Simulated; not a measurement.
# Ir4Sm2Si4, PBE: a self-consistent calculation at fixed positions

Program: an electronic-structure code (development build), plane waves with its own PAW datasets. The cell is a known structure type with other elements put in, at an estimated volume. It was generated, and needn't be a real material.

## Input

Lengths are in Å, energies in eV and positions fractional. Keys for the starting density, mixing and convergence are left out.

```yaml
crystal:
  lattice:
    - [4.14524501, 0.0, 0.0]
    - [0.0, 4.14524501, 0.0]
    - [0.0, 0.0, 9.89483982]
  atoms:
    - { symbol: Ir, position: [0.75, 0.25, 0.0], spin: 1.0 }
    - { symbol: Ir, position: [0.25, 0.75, 0.0], spin: -1.0 }
    - { symbol: Ir, position: [0.25, 0.25, 0.626], spin: 1.0 }
    - { symbol: Ir, position: [0.75, 0.75, 0.374], spin: -1.0 }
    - { symbol: Sm, position: [0.25, 0.25, 0.252], spin: 5.0 }
    - { symbol: Sm, position: [0.75, 0.75, 0.748], spin: -5.0 }
    - { symbol: Si, position: [0.75, 0.25, 0.5] }
    - { symbol: Si, position: [0.25, 0.75, 0.5] }
    - { symbol: Si, position: [0.25, 0.25, 0.867] }
    - { symbol: Si, position: [0.75, 0.75, 0.133] }
kpoints:
  mp_grid: { grid: [4, 4, 2], shift: [0.5, 0.5, 0.5] }
magnetization:
  spin_polarized: true
scf:
  occupations: { method: fermi_dirac }
hamiltonian:
  pseudopotentials: { kind: paw }
  xc: pbe
basis:
  ecutwfc: 420
```

## Result

- Free energy: -66783.2849 eV per cell, -6678.3285 eV per atom (its zero depends on the PAW datasets)
- Energy extrapolated to zero smearing: -66782.9973 eV per cell
- Valence electrons: 116
- k-points at the start of the run: 16 (the crystal's symmetry wasn't imposed)
- Spin: collinear
- Total spin moment of the cell: about 0.0 μB

Electrons near each atom are the smooth valence density's integral over a sphere (radii in Å: Ir 1.40, Sm 1.40, Si 1.40). The spheres may overlap, only waves up to 11 Å⁻¹ are summed, and the values aren't ionic charges. The spin moments are the program's own, from other spheres that don't overlap.

| Atom | Electrons | Spin moment, μB |
|---|---|---|
| Ir 1 | 16.16 | 0.00 |
| Ir 2 | 16.16 | 0.00 |
| Ir 3 | 16.38 | 0.03 |
| Ir 4 | 16.38 | -0.03 |
| Sm 5 | 13.78 | 5.45 |
| Sm 6 | 13.78 | -5.45 |
| Si 7 | 3.87 | 0.00 |
| Si 8 | 3.87 | 0.00 |
| Si 9 | 3.98 | 0.01 |
| Si 10 | 3.98 | -0.01 |

Long-wave Fourier components of the smooth valence density, as its integral over the cell times exp(-iG·r), in electrons:

| h k l | d, Å | Re | Im |
|---|---|---|---|
| 0 0 1 | 9.895 | 6.85 | 0.00 |
| 0 0 2 | 4.947 | 7.05 | 0.00 |
| 0 1 1 | 3.823 | -1.29 | 0.00 |
| 0 1 -1 | 3.823 | 1.29 | 0.00 |
| 1 0 1 | 3.823 | -1.29 | 0.01 |
| 1 0 -1 | 3.823 | 1.29 | -0.01 |
| 0 0 3 | 3.298 | 33.2 | 0.00 |
| 0 1 2 | 3.177 | -18.1 | 0.00 |
| 0 1 -2 | 3.177 | 18.1 | 0.00 |
| 1 0 2 | 3.177 | -18.1 | 0.00 |
| 1 0 -2 | 3.177 | 18.1 | 0.00 |
| 1 1 0 | 2.931 | -17.0 | 0.01 |
| 1 -1 0 | 2.931 | 17.0 | -0.01 |
| 1 1 1 | 2.810 | 28.9 | 0.00 |

This state isn't known to be the ground state. An open f shell has many self-consistent states, and a run often ends in a higher one.
